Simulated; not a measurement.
# Hg2Ag2V2O8, PBEsol: a self-consistent calculation at fixed positions

Program: an electronic-structure code (development build), plane waves with its own PAW datasets. The cell is a slab in vacuum. It was generated, and needn't be a real material.

## Input

Lengths are in Å, energies in eV and positions fractional. Keys for the starting density, mixing and convergence are left out.

```yaml
crystal:
  lattice:
    - [5.801626, 0.0, 0.0]
    - [2.786161, -5.000814, 0.0]
    - [0.0, 0.0, 23.16689776]
  atoms:
    - { symbol: Hg, position: [0.136174, 0.923372, 0.60939165], spin: 0.0 }
    - { symbol: Hg, position: [0.044612, 0.96892, 0.45594762], spin: 0.0 }
    - { symbol: Ag, position: [0.377949, 0.299546, 0.53625327], spin: 0.0 }
    - { symbol: Ag, position: [0.750139, 0.621872, 0.37766176], spin: 0.0 }
    - { symbol: V, position: [0.392919, 0.302286, 0.37225442], spin: 2.0 }
    - { symbol: V, position: [0.725919, 0.633395, 0.53302015], spin: 2.0 }
    - { symbol: O, position: [0.31141, 0.039, 0.37763624], spin: 0.0 }
    - { symbol: O, position: [0.82825, 0.291094, 0.52950635], spin: 0.0 }
    - { symbol: O, position: [0.757437, 0.179454, 0.36690282], spin: 0.0 }
    - { symbol: O, position: [0.366622, 0.864421, 0.53760762], spin: 0.0 }
    - { symbol: O, position: [0.878685, 0.673522, 0.59643432], spin: 0.0 }
    - { symbol: O, position: [0.403052, 0.429885, 0.63309719], spin: 0.0 }
    - { symbol: O, position: [0.281637, 0.518494, 0.44023526], spin: 0.0 }
    - { symbol: O, position: [0.834257, 0.732113, 0.47304053], spin: 0.0 }
kpoints:
  mp_grid: { grid: [4, 4, 1], shift: [0.0, 0.0, 0.0] }
magnetization:
  spin_polarized: true
scf:
  occupations: { method: gaussian, width: 0.0351 }
hamiltonian:
  pseudopotentials: { kind: paw }
  xc: pbesol
efield:
  axis: 3
  dipole_correction: true
basis:
  ecutwfc: 420
```

## Result

- Free energy: -52625.7220 eV per cell, -3758.9801 eV per atom (its zero depends on the PAW datasets)
- Energy extrapolated to zero smearing: -52625.7215 eV per cell
- Valence electrons: 152
- k-points at the start of the run: 10
- Spin: collinear
- Total spin moment of the cell: about 0.0 μB

Electrons near each atom are the smooth valence density's integral over a sphere (radii in Å: Hg 1.40, Ag 1.40, V 1.40, O 0.95). The spheres may overlap, only waves up to 11 Å⁻¹ are summed, and the values aren't ionic charges. The spin moments are the program's own, from other spheres that don't overlap.

| Atom | Electrons | Spin moment, μB |
|---|---|---|
| Hg 1 | 18.39 | 0.01 |
| Hg 2 | 18.36 | 0.00 |
| Ag 3 | 17.78 | -0.05 |
| Ag 4 | 17.75 | 0.01 |
| V 5 | 12.76 | 0.60 |
| V 6 | 14.00 | 0.02 |
| O 7 | 5.52 | -0.05 |
| O 8 | 5.59 | 0.00 |
| O 9 | 5.47 | -0.05 |
| O 10 | 5.62 | 0.04 |
| O 11 | 5.51 | -0.02 |
| O 12 | 5.20 | -1.04 |
| O 13 | 5.49 | -0.07 |
| O 14 | 5.63 | 0.00 |

Long-wave Fourier components of the smooth valence density, as the integral over the cell of the density times exp(-iG·r), in electrons:

| h k l | d, Å | Re | Im |
|---|---|---|---|
| 0 0 1 | 23.167 | -128 | -9.71 |
| 0 0 2 | 11.583 | 69.9 | 10.5 |
| 0 0 3 | 7.722 | -8.65 | -0.34 |
| 0 0 4 | 5.792 | -26.9 | -14.7 |
| 1 0 0 | 5.068 | 3.52 | -6.97 |
| 0 1 0 | 5.001 | 0.13 | 5.62 |
| 1 1 0 | 4.968 | 3.86 | -0.30 |
| 1 0 1 | 4.951 | 8.42 | 11.2 |
| 1 0 -1 | 4.951 | -17.7 | 1.00 |
| 0 1 1 | 4.888 | -6.89 | -0.91 |
| 0 1 -1 | 4.888 | 5.18 | -10.3 |
| 1 1 1 | 4.858 | -4.37 | 11.3 |
| 1 1 -1 | 4.858 | -2.42 | -10.7 |
| 1 0 2 | 4.643 | -11.1 | -8.38 |

This state isn't known to be the ground state.
